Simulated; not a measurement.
# Hf, revPBE: a self-consistent calculation at fixed positions

Program: an electronic-structure code (development build), plane waves with its own PAW datasets. The system is an isolated atom, molecule or cluster in a periodic box.

## Input

Lengths are in Å, energies in eV and positions fractional. Keys for the starting density, mixing and convergence are left out.

```yaml
crystal:
  lattice:
    - [8.905046, 0.0, 0.0]
    - [0.0, 10.954638, 0.0]
    - [0.0, 0.0, 11.898087]
  atoms:
    - { symbol: Hf, position: [0.424586, 0.478495, 0.551549] }
kpoints:
  mp_grid: { grid: [1, 1, 1], shift: [0.0, 0.0, 0.0] }
magnetization:
  spin_polarized: false
scf:
  occupations: { method: fermi_dirac, width: 0.0573 }
  lower_state_search: "off"
hamiltonian:
  pseudopotentials: { kind: paw }
  xc: revpbe
basis:
  ecutwfc: 420
```

## Result

- Free energy: -15723.5088 eV per cell, -15723.5088 eV per atom (its zero depends on the PAW datasets)
- Energy extrapolated to zero smearing: -15723.3663 eV per cell
- Valence electrons: 26
- k-points at the start of the run: 1
- Spin: not polarised

Electrons near each atom are the smooth valence density's integral over a sphere (radii in Å: Hf 1.40). The spheres may overlap, only waves up to 11 Å⁻¹ are summed, and the values aren't ionic charges.

| Atom | Electrons |
|---|---|
| Hf 1 | 23.66 |

Long-wave Fourier components of the smooth valence density, as its integral over the cell times exp(-iG·r), in electrons:

| h k l | d, Å | Re | Im |
|---|---|---|---|
| 0 0 1 | 11.898 | -23.8 | 7.99 |
| 0 1 0 | 10.955 | -24.7 | -3.36 |
| 1 0 0 | 8.905 | -21.8 | -11.2 |
| 0 1 1 | 8.059 | 23.7 | -4.53 |
| 0 1 -1 | 8.059 | 21.6 | 10.7 |
| 1 0 1 | 7.129 | 23.4 | 3.54 |
| 1 0 -1 | 7.129 | 16.5 | 17.0 |
| 1 1 0 | 6.910 | 19.3 | 13.5 |
| 1 -1 0 | 6.910 | 22.2 | 7.83 |
| 1 1 1 | 5.975 | -22.0 | -6.44 |
| 1 1 -1 | 5.975 | -13.6 | -18.4 |
| 1 -1 1 | 5.975 | -22.9 | -0.34 |
| 1 -1 -1 | 5.975 | -18.0 | -14.1 |
| 0 0 2 | 5.949 | 18.2 | -13.8 |

This state isn't known to be the ground state.
